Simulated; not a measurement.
# Ni2Sb2, r2SCAN: a self-consistent calculation at fixed positions

Program: an electronic-structure code (development build), plane waves with its own PAW datasets. The cell is strained, with displaced atoms. It was generated, and needn't be a real material.

## Input

Lengths are in Å, energies in eV and positions fractional. Keys for the starting density, mixing and convergence are left out.

```yaml
crystal:
  lattice:
    - [4.030192, -0.000592, -7.9e-05]
    - [-2.015609, 3.481095, 0.004128]
    - [-0.000103, 0.006153, 5.242332]
  atoms:
    - { symbol: Ni, position: [0.005126, 0.068187, 0.04347] }
    - { symbol: Ni, position: [0.022187, 0.073707, 0.517634] }
    - { symbol: Sb, position: [0.368743, 0.691555, 0.273056] }
    - { symbol: Sb, position: [0.712801, 0.323568, 0.774298] }
kpoints:
  mp_grid: { grid: [5, 5, 4], shift: [0.0, 0.5, 0.0] }
magnetization:
  spin_polarized: false
scf:
  occupations: { method: fermi_dirac, width: 0.1371 }
  lower_state_search: "off"
hamiltonian:
  pseudopotentials: { kind: paw }
  xc: r2scan
basis:
  ecutwfc: 500
```

## Result

- Free energy: -24689.1405 eV per cell, -6172.2851 eV per atom (its zero depends on the PAW datasets)
- Energy extrapolated to zero smearing: -24689.0712 eV per cell
- Valence electrons: 66
- k-points at the start of the run: 51
- Spin: not polarised

Electrons near each atom are the smooth valence density's integral over a sphere (radii in Å: Ni 1.38, Sb 1.40). The spheres may overlap, only waves up to 11 Å⁻¹ are summed, and the values aren't ionic charges.

| Atom | Electrons |
|---|---|
| Ni 1 | 17.87 |
| Ni 2 | 17.84 |
| Sb 3 | 13.19 |
| Sb 4 | 13.17 |

Long-wave Fourier components of the smooth valence density, as its integral over the cell times exp(-iG·r), in electrons:

| h k l | d, Å | Re | Im |
|---|---|---|---|
| 0 0 1 | 5.242 | -0.41 | -2.61 |
| 1 -1 0 | 3.488 | 15.2 | 12.9 |
| 1 0 0 | 3.487 | 20.0 | -0.10 |
| 0 1 0 | 3.481 | 18.3 | -12.2 |
| 1 -1 -1 | 2.906 | -15.2 | 3.48 |
| 1 0 1 | 2.905 | -14.2 | 5.28 |
| 0 1 1 | 2.903 | 14.4 | -4.46 |
| 1 -1 1 | 2.902 | 12.8 | -5.88 |
| 1 0 -1 | 2.902 | 14.7 | 1.99 |
| 0 1 -1 | 2.897 | -15.0 | 0.99 |
| 0 0 2 | 2.621 | 8.23 | -4.80 |
| 1 -1 -2 | 2.097 | 23.2 | 15.2 |
| 1 0 2 | 2.096 | 24.2 | -12.8 |
| 0 1 2 | 2.096 | 19.3 | -17.7 |

This state isn't known to be the ground state.
